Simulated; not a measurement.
# Dy2P4Cu2, PBE: a self-consistent calculation at fixed positions

Program: an electronic-structure code (development build), plane waves with its own PAW datasets. The cell is a known structure type with other elements put in, then strained and with its atoms displaced. It was generated, and needn't be a real material.

## Input

Lengths are in Å, energies in eV and positions fractional. Keys for the starting density, mixing and convergence are left out.

```yaml
crystal:
  lattice:
    - [3.820748, 0.002855, -0.001269]
    - [0.002855, 3.801481, 0.021899]
    - [-0.003216, 0.05552, 9.690995]
  atoms:
    - { symbol: Dy, position: [0.270274, 0.258994, 0.242518], spin: 5.0 }
    - { symbol: Dy, position: [0.755051, 0.734604, 0.765484], spin: -5.0 }
    - { symbol: P, position: [0.751344, 0.235826, 0.014642] }
    - { symbol: P, position: [0.244467, 0.744485, 0.00209] }
    - { symbol: P, position: [0.752507, 0.747862, 0.338214] }
    - { symbol: P, position: [0.240037, 0.253303, 0.667785] }
    - { symbol: Cu, position: [0.745872, 0.269847, 0.495659], spin: 1.0 }
    - { symbol: Cu, position: [0.232958, 0.755163, 0.497326], spin: -1.0 }
kpoints:
  mp_grid: { grid: [5, 5, 2], shift: [0.5, 0.5, 0.0] }
magnetization:
  spin_polarized: true
scf:
  occupations: { method: fermi_dirac, width: 0.0209 }
hamiltonian:
  pseudopotentials: { kind: paw }
  xc: pbe
basis:
  ecutwfc: 420
```

## Result

- Free energy: -37490.0647 eV per cell, -4686.2581 eV per atom (its zero depends on the PAW datasets)
- Energy extrapolated to zero smearing: -37490.0518 eV per cell
- Valence electrons: 98
- k-points at the start of the run: 26
- Spin: collinear
- Total spin moment of the cell: about 0.0 μB

Electrons near each atom are the smooth valence density's integral over a sphere (radii in Å: Dy 1.40, P 1.39, Cu 1.40). The spheres may overlap, only waves up to 11 Å⁻¹ are summed, and the values aren't ionic charges. The spin moments are the program's own, from other spheres that don't overlap.

| Atom | Electrons | Spin moment, μB |
|---|---|---|
| Dy 1 | 17.90 | 4.75 |
| Dy 2 | 17.85 | -4.74 |
| P 3 | 4.33 | 0.01 |
| P 4 | 4.34 | -0.01 |
| P 5 | 4.70 | 0.00 |
| P 6 | 4.64 | -0.01 |
| Cu 7 | 18.75 | 0.00 |
| Cu 8 | 18.74 | 0.00 |

Long-wave Fourier components of the smooth valence density, as its integral over the cell times exp(-iG·r), in electrons:

| h k l | d, Å | Re | Im |
|---|---|---|---|
| 0 0 1 | 9.691 | -29.7 | -1.27 |
| 0 0 2 | 4.845 | 5.17 | 2.53 |
| 1 0 0 | 3.821 | 0.23 | 0.19 |
| 0 1 0 | 3.801 | -3.67 | 0.06 |
| 1 0 -1 | 3.555 | 21.9 | -1.79 |
| 1 0 1 | 3.554 | -24.5 | 2.86 |
| 0 1 1 | 3.553 | -22.5 | -0.03 |
| 0 1 -1 | 3.525 | 25.3 | 1.06 |
| 0 0 3 | 3.230 | -27.6 | -2.43 |
| 0 1 2 | 3.008 | -6.04 | 0.24 |
| 1 0 -2 | 3.001 | 9.13 | 0.06 |
| 1 0 2 | 2.999 | -4.35 | 0.42 |
| 0 1 -2 | 2.974 | 7.28 | 0.74 |
| 1 1 0 | 2.697 | 4.64 | 1.18 |

This state isn't known to be the ground state. An open f shell has many self-consistent states, and a run often ends in a higher one.
